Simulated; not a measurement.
# Pt3Zn, a composed functional: a self-consistent calculation at fixed positions

Program: an electronic-structure code (development build), plane waves with its own PAW datasets. The cell is a crystal's, with a point defect. It was generated, and needn't be a real material.

## Input

Lengths are in Å, energies in eV and positions fractional. Keys for the starting density, mixing and convergence are left out.

```yaml
crystal:
  lattice:
    - [4.001414, -0.001443, 0.002842]
    - [-0.001443, 3.987658, 0.006016]
    - [0.002842, 0.006016, 3.974637]
  atoms:
    - { symbol: Pt, position: [0.973261, 0.515053, 0.486313] }
    - { symbol: Zn, position: [0.512838, 0.988464, 0.476268] }
    - { symbol: Pt, position: [0.47498, 0.510296, 0.018832] }
    - { symbol: Pt, position: [0.984999, 0.99791, 0.020409] }
kpoints:
  mp_grid: { grid: [5, 5, 5], shift: [0.0, 0.5, 0.5] }
magnetization:
  spin_polarized: false
scf:
  occupations: { method: methfessel_paxton, width: 0.0331 }
  lower_state_search: "off"
hamiltonian:
  pseudopotentials: { kind: paw }
  xc: { exchange: { rpw86: 0.43, pbe: 0.57 }, correlation: pbe }
basis:
  ecutwfc: 420
```

## Result

- Free energy: -41002.5060 eV per cell, -10250.6265 eV per atom (its zero depends on the PAW datasets)
- Energy extrapolated to zero smearing: -41002.5061 eV per cell
- Valence electrons: 66
- k-points at the start of the run: 63
- Spin: not polarised

Electrons near each atom are the smooth valence density's integral over a sphere (radii in Å: Pt 1.40, Zn 1.40). The spheres may overlap, only waves up to 11 Å⁻¹ are summed, and the values aren't ionic charges.

| Atom | Electrons |
|---|---|
| Pt 1 | 16.98 |
| Zn 2 | 11.31 |
| Pt 3 | 16.95 |
| Pt 4 | 16.98 |

Long-wave Fourier components of the smooth valence density, as its integral over the cell times exp(-iG·r), in electrons:

| h k l | d, Å | Re | Im |
|---|---|---|---|
| 1 0 0 | 4.001 | 3.71 | 2.19 |
| 0 1 0 | 3.988 | -3.67 | 3.00 |
| 0 0 1 | 3.975 | 3.67 | -5.86 |
| 1 -1 0 | 2.826 | 2.25 | 1.68 |
| 1 1 0 | 2.824 | 2.01 | 1.36 |
| 1 0 1 | 2.822 | -1.77 | -2.75 |
| 0 1 1 | 2.819 | 2.38 | -1.20 |
| 1 0 -1 | 2.818 | -2.12 | -3.23 |
| 0 1 -1 | 2.811 | 1.83 | -0.31 |
| 1 1 1 | 2.305 | 30.8 | 1.89 |
| 1 -1 -1 | 2.304 | 29.8 | 3.58 |
| 1 -1 1 | 2.302 | 30.4 | 3.13 |
| 1 1 -1 | 2.298 | 30.3 | 2.29 |
| 2 0 0 | 2.001 | 24.6 | 4.24 |

This state isn't known to be the ground state.
